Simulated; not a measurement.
# ZnWO6Sr2, PBE: a self-consistent calculation at fixed positions

Program: an electronic-structure code (development build), plane waves with its own PAW datasets. The cell is a slab in vacuum. It was generated, and needn't be a real material.

## Input

Lengths are in Å, energies in eV and positions fractional. Keys for the starting density, mixing and convergence are left out.

```yaml
crystal:
  lattice:
    - [5.823907, 0.0, 0.0]
    - [-0.08527, 5.36154, 0.0]
    - [0.0, 0.0, 18.50690922]
  atoms:
    - { symbol: Zn, position: [0.097854, 0.932594, 0.5610129] }
    - { symbol: W, position: [0.609265, 0.408305, 0.55710412] }
    - { symbol: O, position: [0.328463, 0.700128, 0.55751294] }
    - { symbol: O, position: [0.126296, 0.892642, 0.45285948] }
    - { symbol: O, position: [0.876957, 0.124812, 0.55179307] }
    - { symbol: O, position: [0.614176, 0.335551, 0.4389871] }
    - { symbol: O, position: [0.876958, 0.69385, 0.55954909] }
    - { symbol: O, position: [0.329093, 0.13572, 0.55092094] }
    - { symbol: Sr, position: [0.105219, 0.362235, 0.45791557] }
    - { symbol: Sr, position: [0.601932, 0.91295, 0.44299347] }
kpoints:
  mp_grid: { grid: [3, 4, 1], shift: [0.5, 0.5, 0.0] }
magnetization:
  spin_polarized: false
scf:
  occupations: { method: fermi_dirac }
hamiltonian:
  pseudopotentials: { kind: paw }
  xc: pbe
basis:
  ecutwfc: 420
```

## Result

- Free energy: -24193.5734 eV per cell, -2419.3573 eV per atom (its zero depends on the PAW datasets)
- Energy extrapolated to zero smearing: -24193.5195 eV per cell
- Valence electrons: 82
- k-points at the start of the run: 6
- Spin: not polarised

Electrons near each atom are the smooth valence density's integral over a sphere (radii in Å: Zn 1.40, W 1.40, O 0.95, Sr 1.40). The spheres may overlap, only waves up to 11 Å⁻¹ are summed, and the values aren't ionic charges.

| Atom | Electrons |
|---|---|
| Zn 1 | 13.71 |
| W 2 | 11.88 |
| O 3 | 5.53 |
| O 4 | 5.54 |
| O 5 | 5.72 |
| O 6 | 5.55 |
| O 7 | 5.58 |
| O 8 | 5.67 |
| Sr 9 | 8.06 |
| Sr 10 | 8.06 |

Long-wave Fourier components of the smooth valence density, as its integral over the cell times exp(-iG·r), in electrons:

| h k l | d, Å | Re | Im |
|---|---|---|---|
| 0 0 1 | 18.507 | -76.1 | 7.52 |
| 0 0 2 | 9.254 | 59.8 | -13.6 |
| 0 0 3 | 6.169 | -37.0 | 17.1 |
| 1 0 0 | 5.823 | 2.42 | -1.63 |
| 1 0 1 | 5.555 | -1.50 | 3.91 |
| 1 0 -1 | 5.555 | -3.46 | -0.38 |
| 0 1 0 | 5.362 | 7.46 | -2.27 |
| 0 1 1 | 5.150 | -8.61 | 2.61 |
| 0 1 -1 | 5.150 | -5.31 | 1.95 |
| 1 0 2 | 4.928 | 0.87 | -5.89 |
| 1 0 -2 | 4.928 | 4.32 | 1.71 |
| 0 1 2 | 4.639 | 8.51 | -3.06 |
| 0 1 -2 | 4.639 | 2.59 | -1.55 |
| 0 0 4 | 4.627 | 12.4 | -17.7 |

This state isn't known to be the ground state.
